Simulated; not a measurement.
# As2Mg2Na2Br4Be2, r2SCAN: a self-consistent calculation at fixed positions

Program: an electronic-structure code (development build), plane waves with its own PAW datasets. The cell is a stack of two films. It was generated, and needn't be a real material.

## Input

Lengths are in Å, energies in eV and positions fractional. Keys for the starting density, mixing and convergence are left out.

```yaml
crystal:
  lattice:
    - [6.448765, -0.034141, -0.000455]
    - [0.026777, -5.022799, -0.010515]
    - [-0.000712, 0.020977, 10.053303]
  atoms:
    - { symbol: As, position: [0.523082, 0.679051, 0.10895] }
    - { symbol: As, position: [0.10885, 0.159256, 0.343719] }
    - { symbol: Mg, position: [0.320518, 0.647838, 0.327796] }
    - { symbol: Mg, position: [0.292994, 0.179191, 0.110704] }
    - { symbol: Na, position: [0.987649, 0.643214, 0.09529] }
    - { symbol: Na, position: [0.684119, 0.131257, 0.352975] }
    - { symbol: Br, position: [0.547573, 0.758245, 0.835053] }
    - { symbol: Br, position: [0.110158, 0.686058, 0.599445] }
    - { symbol: Br, position: [0.581646, 0.229012, 0.596552] }
    - { symbol: Br, position: [0.144736, 0.216744, 0.825125] }
    - { symbol: Be, position: [0.334836, 0.983041, 0.71503] }
    - { symbol: Be, position: [0.35213, 0.453342, 0.687036] }
kpoints:
  mp_grid: { grid: [3, 4, 2], shift: [0.5, 0.5, 0.5] }
magnetization:
  spin_polarized: false
scf:
  occupations: { method: fermi_dirac, width: 0.019 }
  lower_state_search: "off"
hamiltonian:
  pseudopotentials: { kind: paw }
  xc: r2scan
basis:
  ecutwfc: 500
```

## Result

- Free energy: -27923.2747 eV per cell, -2326.9396 eV per atom (its zero depends on the PAW datasets)
- Energy extrapolated to zero smearing: -27923.2747 eV per cell
- Valence electrons: 100
- k-points at the start of the run: 12
- Spin: not polarised

Electrons near each atom are the smooth valence density's integral over a sphere (radii in Å: As 1.40, Mg 1.40, Na 1.40, Br 1.40, Be 1.31). The spheres may overlap, only waves up to 11 Å⁻¹ are summed, and the values aren't ionic charges.

| Atom | Electrons |
|---|---|
| As 1 | 14.02 |
| As 2 | 14.02 |
| Mg 3 | 8.85 |
| Mg 4 | 8.80 |
| Na 5 | 8.19 |
| Na 6 | 8.29 |
| Br 7 | 6.18 |
| Br 8 | 6.16 |
| Br 9 | 6.22 |
| Br 10 | 6.25 |
| Be 11 | 2.23 |
| Be 12 | 2.18 |

Long-wave Fourier components of the smooth valence density, as its integral over the cell times exp(-iG·r), in electrons:

| h k l | d, Å | Re | Im |
|---|---|---|---|
| 0 0 1 | 10.053 | 2.56 | -25.6 |
| 1 0 0 | 6.449 | -8.51 | -21.4 |
| 1 0 -1 | 5.428 | -0.82 | 0.25 |
| 1 0 1 | 5.428 | -14.9 | -0.77 |
| 0 0 2 | 5.027 | -9.23 | -4.21 |
| 0 1 0 | 5.023 | 0.48 | -0.16 |
| 0 1 -1 | 4.501 | -6.79 | 16.0 |
| 0 1 1 | 4.486 | -9.64 | 13.7 |
| 1 1 0 | 3.983 | -1.31 | -10.2 |
| 1 0 -2 | 3.965 | -1.34 | -2.53 |
| 1 0 2 | 3.964 | 1.31 | 15.7 |
| 1 -1 0 | 3.942 | 7.83 | 12.1 |
| 1 1 -1 | 3.707 | -9.28 | -8.45 |
| 1 1 1 | 3.699 | -21.7 | -17.1 |

This state isn't known to be the ground state.
